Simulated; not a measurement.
# Hg4F4, BLYP: a self-consistent calculation at fixed positions

Program: an electronic-structure code (development build), plane waves with its own PAW datasets. The cell is strained, with displaced atoms. It was generated, and needn't be a real material.

## Input

Lengths are in Å, energies in eV and positions fractional. Keys for the starting density, mixing and convergence are left out.

```yaml
crystal:
  lattice:
    - [0.102109, 7.26773, -0.013387]
    - [3.680727, 0.051055, 0.016177]
    - [1.790748, -1.781438, -5.467202]
  atoms:
    - { symbol: Hg, position: [0.943779, 0.044715, 0.799517] }
    - { symbol: Hg, position: [0.452958, 0.104057, 0.778264] }
    - { symbol: Hg, position: [0.559545, 0.880816, 0.222623] }
    - { symbol: Hg, position: [0.064346, 0.871173, 0.204646] }
    - { symbol: F, position: [0.869618, 0.333716, 0.399258] }
    - { symbol: F, position: [0.353641, 0.289023, 0.370361] }
    - { symbol: F, position: [0.650957, 0.680466, 0.661504] }
    - { symbol: F, position: [0.146021, 0.637339, 0.643165] }
kpoints:
  mp_grid: { grid: [3, 5, 4], shift: [0.5, 0.5, 0.5] }
magnetization:
  spin_polarized: false
scf:
  occupations: { method: methfessel_paxton, width: 0.029 }
  lower_state_search: "off"
hamiltonian:
  pseudopotentials: { kind: paw }
  xc: blyp
basis:
  ecutwfc: 420
```

## Result

- Free energy: -58603.6156 eV per cell, -7325.4520 eV per atom (its zero depends on the PAW datasets)
- Energy extrapolated to zero smearing: -58603.6156 eV per cell
- Valence electrons: 108
- k-points at the start of the run: 30
- Spin: not polarised

Electrons near each atom are the smooth valence density's integral over a sphere (radii in Å: Hg 1.40, F 0.96). The spheres may overlap, only waves up to 11 Å⁻¹ are summed, and the values aren't ionic charges.

| Atom | Electrons |
|---|---|
| Hg 1 | 18.74 |
| Hg 2 | 18.53 |
| Hg 3 | 18.51 |
| Hg 4 | 18.71 |
| F 5 | 6.64 |
| F 6 | 6.64 |
| F 7 | 6.64 |
| F 8 | 6.62 |

Long-wave Fourier components of the smooth valence density, as its integral over the cell times exp(-iG·r), in electrons:

| h k l | d, Å | Re | Im |
|---|---|---|---|
| 1 0 0 | 6.904 | 0.18 | 0.16 |
| 0 0 1 | 5.478 | -1.16 | 1.92 |
| 1 0 -1 | 5.141 | 4.60 | 0.36 |
| 1 0 1 | 3.759 | -0.21 | 0.14 |
| 0 1 0 | 3.498 | 33.6 | 6.25 |
| 0 1 1 | 3.479 | 33.4 | 6.19 |
| 2 0 0 | 3.452 | 36.4 | -2.46 |
| 2 0 -1 | 3.444 | 31.3 | -3.16 |
| 1 1 0 | 3.286 | -2.90 | 5.61 |
| 1 -1 -1 | 3.207 | 2.73 | -4.67 |
| 1 1 1 | 3.015 | -0.30 | 3.13 |
| 1 -1 0 | 2.977 | 1.31 | -2.82 |
| 1 0 -2 | 2.871 | 6.90 | -0.05 |
| 0 0 2 | 2.739 | -42.7 | 1.04 |

This state isn't known to be the ground state.
